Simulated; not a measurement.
# Fe2S4, a composed functional: a self-consistent calculation at fixed positions

Program: an electronic-structure code (development build), plane waves with its own PAW datasets. The cell is strained, with displaced atoms. It was generated, and needn't be a real material.

## Input

Lengths are in Å, energies in eV and positions fractional. Keys for the starting density, mixing and convergence are left out.

```yaml
crystal:
  lattice:
    - [4.279599, 0.020502, -0.023345]
    - [0.025023, 5.322741, -0.033225]
    - [-0.017787, -0.020741, 3.214345]
  atoms:
    - { symbol: Fe, position: [0.002176, 0.996375, 0.994925], spin: 4.0 }
    - { symbol: Fe, position: [0.504988, 0.502799, 0.502948], spin: 4.0 }
    - { symbol: S, position: [0.205833, 0.37832, 0.001525], spin: 0.0 }
    - { symbol: S, position: [0.799683, 0.613558, 0.006119], spin: 0.0 }
    - { symbol: S, position: [0.70112, 0.117938, 0.501707], spin: 0.0 }
    - { symbol: S, position: [0.287339, 0.872228, 0.486018], spin: 0.0 }
kpoints:
  mp_grid: { grid: [4, 4, 6], shift: [0.0, 0.0, 0.5] }
magnetization:
  spin_polarized: true
scf:
  occupations: { method: gaussian, width: 0.0785 }
hamiltonian:
  pseudopotentials: { kind: paw }
  xc: { exchange: rpbe, correlation: none }
basis:
  ecutwfc: 420
```

## Result

- Free energy: -12456.1325 eV per cell, -2076.0221 eV per atom (its zero depends on the PAW datasets)
- Energy extrapolated to zero smearing: -12456.1325 eV per cell
- Valence electrons: 56
- k-points at the start of the run: 48
- Spin: collinear, with every site's spin moment under 0.01 μB

Electrons near each atom are the smooth valence density's integral over a sphere (radii in Å: Fe 1.40, S 1.32). The spheres may overlap, only waves up to 11 Å⁻¹ are summed, and the values aren't ionic charges.

| Atom | Electrons |
|---|---|
| Fe 1 | 17.12 |
| Fe 2 | 17.15 |
| S 3 | 5.86 |
| S 4 | 5.91 |
| S 5 | 5.83 |
| S 6 | 5.90 |

Long-wave Fourier components of the smooth valence density, as its integral over the cell times exp(-iG·r), in electrons:

| h k l | d, Å | Re | Im |
|---|---|---|---|
| 0 1 0 | 5.322 | -0.19 | 0.60 |
| 1 0 0 | 4.279 | 0.18 | 0.13 |
| 1 1 0 | 3.350 | 22.1 | -0.34 |
| 1 -1 0 | 3.320 | 21.7 | -0.74 |
| 0 0 1 | 3.214 | -0.01 | 0.25 |
| 0 1 -1 | 2.767 | 15.3 | -0.22 |
| 0 1 1 | 2.736 | 15.6 | 0.00 |
| 0 2 0 | 2.661 | 21.9 | 0.13 |
| 1 0 -1 | 2.583 | 23.2 | -0.61 |
| 1 0 1 | 2.557 | 22.7 | -0.32 |
| 1 1 -1 | 2.339 | -3.82 | -0.04 |
| 1 -1 -1 | 2.310 | 3.77 | -0.81 |
| 1 -1 1 | 2.308 | 3.57 | 0.28 |
| 1 1 1 | 2.300 | -3.90 | 0.92 |

This state isn't known to be the ground state.
